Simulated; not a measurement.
# Tm4Pb2Pd4, PBE: a self-consistent calculation at fixed positions

Program: an electronic-structure code (development build), plane waves with its own PAW datasets. The cell is strained, with displaced atoms. It was generated, and needn't be a real material.

## Input

Lengths are in Å, energies in eV and positions fractional. Keys for the starting density, mixing and convergence are left out.

```yaml
crystal:
  lattice:
    - [8.025292, -0.007703, -0.089282]
    - [-0.007703, 7.823612, 0.013654]
    - [-0.041615, 0.006364, 3.669938]
  atoms:
    - { symbol: Tm, position: [0.165156, 0.683867, 0.510441] }
    - { symbol: Tm, position: [0.319423, 0.165021, 0.515224] }
    - { symbol: Tm, position: [0.835888, 0.323831, 0.521901] }
    - { symbol: Tm, position: [0.680583, 0.836455, 0.493615] }
    - { symbol: Pb, position: [0.999638, 0.002443, 0.985012] }
    - { symbol: Pb, position: [0.492335, 0.49621, 0.975328] }
    - { symbol: Pd, position: [0.366042, 0.874361, 0.985206] }
    - { symbol: Pd, position: [0.13096, 0.377876, 0.990934] }
    - { symbol: Pd, position: [0.62412, 0.124962, 0.019874] }
    - { symbol: Pd, position: [0.867062, 0.627247, 0.995208] }
kpoints:
  mp_grid: { grid: [3, 3, 5], shift: [0.5, 0.0, 0.5] }
magnetization:
  spin_polarized: false
scf:
  occupations: { method: fermi_dirac }
  lower_state_search: "off"
hamiltonian:
  pseudopotentials: { kind: paw }
  xc: pbe
basis:
  ecutwfc: 420
```

## Result

- Free energy: -103357.0663 eV per cell, -10335.7066 eV per atom (its zero depends on the PAW datasets)
- Energy extrapolated to zero smearing: -103356.2553 eV per cell
- Valence electrons: 192
- k-points at the start of the run: 23
- Spin: not polarised

Electrons near each atom are the smooth valence density's integral over a sphere (radii in Å: Tm 1.40, Pb 1.40, Pd 1.40). The spheres may overlap, only waves up to 11 Å⁻¹ are summed, and the values aren't ionic charges.

| Atom | Electrons |
|---|---|
| Tm 1 | 20.90 |
| Tm 2 | 20.89 |
| Tm 3 | 20.88 |
| Tm 4 | 20.89 |
| Pb 5 | 12.05 |
| Pb 6 | 12.01 |
| Pd 7 | 17.31 |
| Pd 8 | 17.31 |
| Pd 9 | 17.30 |
| Pd 10 | 17.31 |

Long-wave Fourier components of the smooth valence density, as its integral over the cell times exp(-iG·r), in electrons:

| h k l | d, Å | Re | Im |
|---|---|---|---|
| 1 0 0 | 8.024 | 3.38 | -1.23 |
| 0 1 0 | 7.824 | 3.66 | 0.28 |
| 1 -1 0 | 5.607 | -24.9 | -1.14 |
| 1 1 0 | 5.596 | -25.4 | 0.58 |
| 2 0 0 | 4.012 | -25.3 | 0.96 |
| 0 2 0 | 3.912 | -21.0 | 1.41 |
| 0 0 1 | 3.669 | 1.72 | 7.51 |
| 2 -1 0 | 3.573 | -16.6 | 0.66 |
| 2 1 0 | 3.567 | 9.29 | -3.46 |
| 1 -2 0 | 3.519 | 7.61 | -0.12 |
| 1 2 0 | 3.514 | -15.9 | 1.03 |
| 1 0 -1 | 3.366 | -6.41 | -2.66 |
| 0 1 1 | 3.326 | -1.72 | -2.95 |
| 0 1 -1 | 3.318 | -4.34 | 2.19 |

This state isn't known to be the ground state.
